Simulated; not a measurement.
# Ca4Au2Ge6, PBE: a self-consistent calculation at fixed positions

Program: an electronic-structure code (development build), plane waves with its own PAW datasets. The cell is a known structure type with other elements put in, then strained and with its atoms displaced. It was generated, and needn't be a real material.

## Input

Lengths are in Å, energies in eV and positions fractional. Keys for the starting density, mixing and convergence are left out.

```yaml
crystal:
  lattice:
    - [4.283467, 7.317989, -0.073185]
    - [-4.346003, 7.354094, -0.016625]
    - [-0.027921, -0.025597, 4.220862]
  atoms:
    - { symbol: Ca, position: [0.008021, 0.008049, 0.508999] }
    - { symbol: Ca, position: [0.517353, 0.988071, 0.980247] }
    - { symbol: Ca, position: [0.001966, 0.487033, 0.004307] }
    - { symbol: Ca, position: [0.503918, 0.497872, 0.023358] }
    - { symbol: Au, position: [0.329059, 0.346122, 0.990532] }
    - { symbol: Au, position: [0.664671, 0.670419, 0.015158] }
    - { symbol: Ge, position: [0.166222, 0.162193, 0.013069] }
    - { symbol: Ge, position: [0.847083, 0.3112, 0.99281] }
    - { symbol: Ge, position: [0.663095, 0.174937, 0.005495] }
    - { symbol: Ge, position: [0.834193, 0.839803, 0.026058] }
    - { symbol: Ge, position: [0.16204, 0.674651, 0.98013] }
    - { symbol: Ge, position: [0.318577, 0.839121, 0.984337] }
kpoints:
  mp_grid: { grid: [3, 3, 4], shift: [0.0, 0.0, 0.5] }
magnetization:
  spin_polarized: false
scf:
  occupations: { method: fermi_dirac }
  lower_state_search: "off"
hamiltonian:
  pseudopotentials: { kind: paw }
  xc: pbe
basis:
  ecutwfc: 420
```

## Result

- Free energy: -59327.9273 eV per cell, -4943.9939 eV per atom (its zero depends on the PAW datasets)
- Energy extrapolated to zero smearing: -59327.8463 eV per cell
- Valence electrons: 162
- k-points at the start of the run: 18
- Spin: not polarised

Electrons near each atom are the smooth valence density's integral over a sphere (radii in Å: Ca 1.40, Au 1.40, Ge 1.40). The spheres may overlap, only waves up to 11 Å⁻¹ are summed, and the values aren't ionic charges.

| Atom | Electrons |
|---|---|
| Ca 1 | 8.50 |
| Ca 2 | 9.32 |
| Ca 3 | 9.33 |
| Ca 4 | 9.38 |
| Au 5 | 18.35 |
| Au 6 | 18.32 |
| Ge 7 | 13.35 |
| Ge 8 | 13.34 |
| Ge 9 | 13.40 |
| Ge 10 | 13.30 |
| Ge 11 | 13.35 |
| Ge 12 | 13.31 |

Long-wave Fourier components of the smooth valence density, as its integral over the cell times exp(-iG·r), in electrons:

| h k l | d, Å | Re | Im |
|---|---|---|---|
| 0 1 0 | 7.466 | -2.53 | -0.81 |
| 1 0 0 | 7.410 | -2.02 | -0.82 |
| 1 1 0 | 7.335 | -1.18 | -0.27 |
| 1 -1 0 | 4.314 | 7.30 | 3.33 |
| 1 2 0 | 4.270 | 6.70 | -4.55 |
| 2 1 0 | 4.239 | 6.71 | -4.37 |
| 0 0 1 | 4.220 | 112 | -0.61 |
| 0 2 0 | 3.733 | -21.1 | 2.74 |
| 2 0 0 | 3.705 | -19.4 | -4.01 |
| 1 0 -1 | 3.695 | -18.7 | -0.09 |
| 0 1 1 | 3.682 | -14.0 | 0.50 |
| 1 1 -1 | 3.678 | -12.7 | -0.53 |
| 2 2 0 | 3.668 | -19.5 | -0.43 |
| 0 1 -1 | 3.666 | -15.0 | -0.95 |

This state isn't known to be the ground state.
